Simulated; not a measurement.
# O9P3NaBr, PBE: a self-consistent calculation at fixed positions

Program: an electronic-structure code (development build), plane waves with its own PAW datasets. The cell is a known structure type with other elements put in, then strained and with its atoms displaced. It was generated, and needn't be a real material.

## Input

Lengths are in Å, energies in eV and positions fractional. Keys for the starting density, mixing and convergence are left out.

```yaml
crystal:
  lattice:
    - [5.13773, 2.989232, 2.326669]
    - [-5.182106, 3.018697, 2.386074]
    - [0.003329, -5.949368, 2.282975]
  atoms:
    - { symbol: O, position: [0.64105, 0.909131, 0.948363] }
    - { symbol: O, position: [0.944745, 0.641117, 0.907175] }
    - { symbol: O, position: [0.89589, 0.932817, 0.627204] }
    - { symbol: P, position: [0.474315, 0.022242, 0.899033] }
    - { symbol: P, position: [0.889941, 0.474912, 0.022707] }
    - { symbol: P, position: [0.024639, 0.892957, 0.4728] }
    - { symbol: O, position: [0.274708, 0.860559, 0.624739] }
    - { symbol: O, position: [0.615015, 0.279968, 0.875843] }
    - { symbol: O, position: [0.871779, 0.631354, 0.286545] }
    - { symbol: Na, position: [0.486266, 0.481591, 0.484862] }
    - { symbol: O, position: [0.373607, 0.099178, 0.073127] }
    - { symbol: O, position: [0.065157, 0.352712, 0.096696] }
    - { symbol: O, position: [0.098948, 0.059178, 0.371805] }
    - { symbol: Br, position: [0.997315, 0.985376, 0.984454] }
kpoints:
  mp_grid: { grid: [4, 3, 4], shift: [0.5, 0.0, 0.0] }
magnetization:
  spin_polarized: false
scf:
  occupations: { method: fermi_dirac }
  lower_state_search: "off"
hamiltonian:
  pseudopotentials: { kind: paw }
  xc: pbe
basis:
  ecutwfc: 420
```

## Result

- Free energy: -11639.0364 eV per cell, -831.3597 eV per atom (its zero depends on the PAW datasets)
- Energy extrapolated to zero smearing: -11638.9154 eV per cell
- Valence electrons: 85
- k-points at the start of the run: 24
- Spin: not polarised

Electrons near each atom are the smooth valence density's integral over a sphere (radii in Å: O 0.95, P 1.39, Na 1.40, Br 1.40). The spheres may overlap, only waves up to 11 Å⁻¹ are summed, and the values aren't ionic charges.

| Atom | Electrons |
|---|---|
| O 1 | 5.94 |
| O 2 | 5.91 |
| O 3 | 5.95 |
| P 4 | 9.49 |
| P 5 | 8.66 |
| P 6 | 10.00 |
| O 7 | 5.96 |
| O 8 | 5.94 |
| O 9 | 6.00 |
| Na 10 | 8.07 |
| O 11 | 5.93 |
| O 12 | 5.78 |
| O 13 | 5.95 |
| Br 14 | 6.37 |

Long-wave Fourier components of the smooth valence density, as its integral over the cell times exp(-iG·r), in electrons:

| h k l | d, Å | Re | Im |
|---|---|---|---|
| 0 1 0 | 5.564 | 11.5 | 3.40 |
| 1 0 0 | 5.499 | 10.6 | 2.79 |
| 0 0 1 | 5.468 | 10.5 | 2.19 |
| 0 1 -1 | 5.179 | 8.05 | -17.3 |
| 1 -1 0 | 5.160 | 8.03 | -18.3 |
| 1 0 -1 | 5.154 | 6.25 | 16.6 |
| 1 1 -1 | 3.799 | -17.5 | -7.12 |
| 1 -1 -1 | 3.763 | -17.7 | 7.00 |
| 1 -1 1 | 3.742 | -18.0 | -6.56 |
| 1 1 0 | 3.276 | -2.15 | 1.63 |
| 0 1 1 | 3.258 | -2.32 | -1.34 |
| 1 0 1 | 3.238 | -2.75 | 0.33 |
| 0 2 -1 | 3.075 | 4.24 | -0.54 |
| 1 -2 0 | 3.062 | 0.64 | 1.75 |

This state isn't known to be the ground state.
